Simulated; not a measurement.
# Pd2InTb, r2SCAN: a self-consistent calculation at fixed positions

Program: an electronic-structure code (development build), plane waves with its own PAW datasets. The cell is a known structure type with other elements put in, then strained and with its atoms displaced. It was generated, and needn't be a real material.

## Input

Lengths are in Å, energies in eV and positions fractional. Keys for the starting density, mixing and convergence are left out.

```yaml
crystal:
  lattice:
    - [-0.028995, 3.332204, 3.336938]
    - [3.331012, -0.055425, 3.363368]
    - [3.340281, 3.367902, -0.064693]
  atoms:
    - { symbol: Pd, position: [0.230218, 0.286613, 0.253664] }
    - { symbol: Pd, position: [0.788483, 0.70279, 0.753163] }
    - { symbol: In, position: [0.984979, 0.975185, 0.014394] }
    - { symbol: Tb, position: [0.541913, 0.445797, 0.486737] }
kpoints:
  mp_grid: { grid: [5, 5, 5], shift: [0.5, 0.5, 0.0] }
magnetization:
  spin_polarized: false
scf:
  occupations: { method: cold, width: 0.1519 }
hamiltonian:
  pseudopotentials: { kind: paw }
  xc: r2scan
basis:
  ecutwfc: 500
```

## Result

- Free energy: -29537.4849 eV per cell, -7384.3712 eV per atom (its zero depends on the PAW datasets)
- Energy extrapolated to zero smearing: -29537.4791 eV per cell
- Valence electrons: 68
- k-points at the start of the run: 63
- Spin: not polarised

Electrons near each atom are the smooth valence density's integral over a sphere (radii in Å: Pd 1.40, In 1.40, Tb 1.40). The spheres may overlap, only waves up to 11 Å⁻¹ are summed, and the values aren't ionic charges.

| Atom | Electrons |
|---|---|
| Pd 1 | 17.41 |
| Pd 2 | 17.37 |
| In 3 | 11.58 |
| Tb 4 | 16.94 |

Long-wave Fourier components of the smooth valence density, as its integral over the cell times exp(-iG·r), in electrons:

| h k l | d, Å | Re | Im |
|---|---|---|---|
| 0 0 1 | 3.933 | -4.59 | -1.98 |
| 0 1 0 | 3.919 | -11.1 | -3.41 |
| 1 0 0 | 3.879 | 0.94 | 4.14 |
| 1 1 1 | 3.834 | -2.20 | -0.84 |
| 1 1 0 | 3.381 | -4.79 | 3.70 |
| 1 0 1 | 3.377 | -4.27 | -0.21 |
| 0 1 1 | 3.350 | -4.77 | 5.43 |
| 0 1 -1 | 2.422 | 33.5 | 4.91 |
| 1 0 -1 | 2.394 | 33.2 | -2.79 |
| 1 -1 0 | 2.385 | 30.5 | -7.25 |
| 1 1 2 | 2.371 | 33.4 | 1.39 |
| 1 2 1 | 2.366 | 31.2 | 6.07 |
| 2 1 1 | 2.358 | 33.1 | -1.41 |
| 1 1 -1 | 2.058 | -4.53 | 1.70 |

This state isn't known to be the ground state.
